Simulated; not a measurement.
# Pt4F16Au, a composed functional: a self-consistent calculation at fixed positions

Program: an electronic-structure code (development build), plane waves with its own PAW datasets. The cell is a crystal's, with a point defect. It was generated, and needn't be a real material.

## Input

Lengths are in Å, energies in eV and positions fractional. Keys for the starting density, mixing and convergence are left out.

```yaml
crystal:
  lattice:
    - [5.067221, 4.845731, 5.942446]
    - [0.012753, -4.74784, 2.880964]
    - [5.099922, -0.057064, -2.9523]
  atoms:
    - { symbol: Pt, position: [0.001093, 0.008328, 0.994882] }
    - { symbol: Pt, position: [0.489382, 0.486497, 0.487778] }
    - { symbol: Pt, position: [0.370389, 0.865443, 0.121314] }
    - { symbol: Pt, position: [0.873289, 0.374352, 0.61498] }
    - { symbol: F, position: [0.143396, 0.857702, 0.191323] }
    - { symbol: F, position: [0.631148, 0.360886, 0.669683] }
    - { symbol: F, position: [0.346306, 0.631307, 0.340921] }
    - { symbol: F, position: [0.838073, 0.111975, 0.813085] }
    - { symbol: F, position: [0.35013, 0.573296, 0.818003] }
    - { symbol: F, position: [0.857614, 0.065865, 0.331831] }
    - { symbol: F, position: [0.387696, 0.163598, 0.444616] }
    - { symbol: F, position: [0.879399, 0.663904, 0.933899] }
    - { symbol: F, position: [0.385379, 0.111381, 0.95452] }
    - { symbol: F, position: [0.896195, 0.610767, 0.436776] }
    - { symbol: F, position: [0.075024, 0.353534, 0.599406] }
    - { symbol: F, position: [0.566077, 0.859268, 0.105856] }
    - { symbol: F, position: [0.095, 0.316261, 0.082075] }
    - { symbol: F, position: [0.60221, 0.820876, 0.579849] }
    - { symbol: F, position: [0.119526, 0.889031, 0.693753] }
    - { symbol: F, position: [0.617578, 0.403865, 0.212444] }
    - { symbol: Au, position: [0.743439, 0.787696, 0.247026] }
kpoints:
  mp_grid: { grid: [2, 4, 3], shift: [0.5, 0.0, 0.5] }
magnetization:
  spin_polarized: false
scf:
  occupations: { method: gaussian, width: 0.0686 }
  lower_state_search: "off"
hamiltonian:
  pseudopotentials: { kind: paw }
  xc: { exchange: r2scan, correlation: pbe }
basis:
  ecutwfc: 500
```

## Result

- Free energy: -76234.1034 eV per cell, -3630.1954 eV per atom (its zero depends on the PAW datasets)
- Energy extrapolated to zero smearing: -76234.0853 eV per cell
- Valence electrons: 203
- k-points at the start of the run: 12
- Spin: not polarised

Electrons near each atom are the smooth valence density's integral over a sphere (radii in Å: Pt 1.40, F 0.96, Au 1.40). The spheres may overlap, only waves up to 11 Å⁻¹ are summed, and the values aren't ionic charges.

| Atom | Electrons |
|---|---|
| Pt 1 | 17.10 |
| Pt 2 | 17.29 |
| Pt 3 | 17.40 |
| Pt 4 | 17.27 |
| F 5 | 6.67 |
| F 6 | 6.68 |
| F 7 | 6.74 |
| F 8 | 6.70 |
| F 9 | 6.66 |
| F 10 | 6.92 |
| F 11 | 6.74 |
| F 12 | 6.76 |
| F 13 | 6.75 |
| F 14 | 6.79 |
| F 15 | 6.73 |
| F 16 | 6.90 |
| F 17 | 6.77 |
| F 18 | 6.72 |
| F 19 | 6.66 |
| F 20 | 6.78 |
| Au 21 | 18.35 |

Long-wave Fourier components of the smooth valence density, as the integral over the cell of the density times exp(-iG·r), in electrons:

| h k l | d, Å | Re | Im |
|---|---|---|---|
| 1 0 0 | 9.060 | -0.80 | 15.5 |
| 0 0 1 | 5.662 | -3.24 | -17.4 |
| 0 1 0 | 5.360 | 3.73 | 15.1 |
| 1 0 1 | 5.095 | 13.6 | 1.27 |
| 1 -1 0 | 4.785 | 14.5 | 4.63 |
| 1 0 -1 | 4.554 | 13.5 | -34.5 |
| 2 0 0 | 4.530 | 18.2 | 29.6 |
| 1 1 0 | 4.459 | 15.4 | -23.5 |
| 0 1 -1 | 4.455 | 14.0 | 31.4 |
| 1 -1 1 | 4.287 | 3.77 | -12.4 |
| 2 0 1 | 3.774 | -2.35 | 10.4 |
| 1 1 -1 | 3.760 | -2.38 | -15.8 |
| 2 -1 0 | 3.606 | -4.16 | 14.4 |
| 0 1 1 | 3.501 | 67.5 | 0.09 |

This state isn't known to be the ground state.
